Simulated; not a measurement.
# Cu2H2, PBE: a self-consistent calculation at fixed positions

Program: an electronic-structure code (development build), plane waves with its own PAW datasets. The cell is strained, with displaced atoms. It was generated, and needn't be a real material.

## Input

Lengths are in Å, energies in eV and positions fractional. Keys for the starting density, mixing and convergence are left out.

```yaml
crystal:
  lattice:
    - [1.493842, 2.594089, 0.003268]
    - [-1.492345, 2.593225, 0.005869]
    - [-0.004148, 0.008413, 4.766543]
  atoms:
    - { symbol: Cu, position: [0.310271, 0.337541, 0.957296] }
    - { symbol: Cu, position: [0.69393, 0.646549, 0.483378] }
    - { symbol: H, position: [0.287983, 0.318916, 0.387241] }
    - { symbol: H, position: [0.661337, 0.660277, 0.894045] }
kpoints:
  mp_grid: { grid: [7, 7, 4], shift: [0.5, 0.0, 0.0] }
magnetization:
  spin_polarized: false
scf:
  occupations: { method: fermi_dirac, width: 0.0307 }
  lower_state_search: "off"
hamiltonian:
  pseudopotentials: { kind: paw }
  xc: pbe
basis:
  ecutwfc: 420
```

## Result

- Free energy: -13281.2581 eV per cell, -3320.3145 eV per atom (its zero depends on the PAW datasets)
- Energy extrapolated to zero smearing: -13281.2581 eV per cell
- Valence electrons: 40
- k-points at the start of the run: 99
- Spin: not polarised

Electrons near each atom are the smooth valence density's integral over a sphere (radii in Å: Cu 1.40, H 0.66). The spheres may overlap, only waves up to 11 Å⁻¹ are summed, and the values aren't ionic charges.

| Atom | Electrons |
|---|---|
| Cu 1 | 18.49 |
| Cu 2 | 18.50 |
| H 3 | 0.68 |
| H 4 | 0.70 |

Long-wave Fourier components of the smooth valence density, as the integral over the cell of the density times exp(-iG·r), in electrons:

| h k l | d, Å | Re | Im |
|---|---|---|---|
| 0 0 1 | 4.766 | -0.49 | 2.69 |
| 1 1 0 | 2.594 | -16.1 | -0.72 |
| 1 0 0 | 2.589 | -10.0 | 0.06 |
| 0 1 0 | 2.587 | -15.8 | -0.80 |
| 0 0 2 | 2.383 | 23.9 | 10.3 |
| 1 1 1 | 2.282 | -3.65 | 18.4 |
| 0 1 1 | 2.277 | 4.48 | -20.4 |
| 1 0 1 | 2.275 | 3.41 | -23.0 |
| 1 1 -1 | 2.275 | 2.89 | 20.7 |
| 1 0 -1 | 2.275 | -4.02 | -21.3 |
| 0 1 -1 | 2.271 | -2.12 | -18.4 |
| 1 1 2 | 1.758 | -13.0 | -6.11 |
| 0 1 2 | 1.756 | -7.91 | -3.85 |
| 1 0 2 | 1.754 | -3.83 | -1.67 |

This state isn't known to be the ground state.
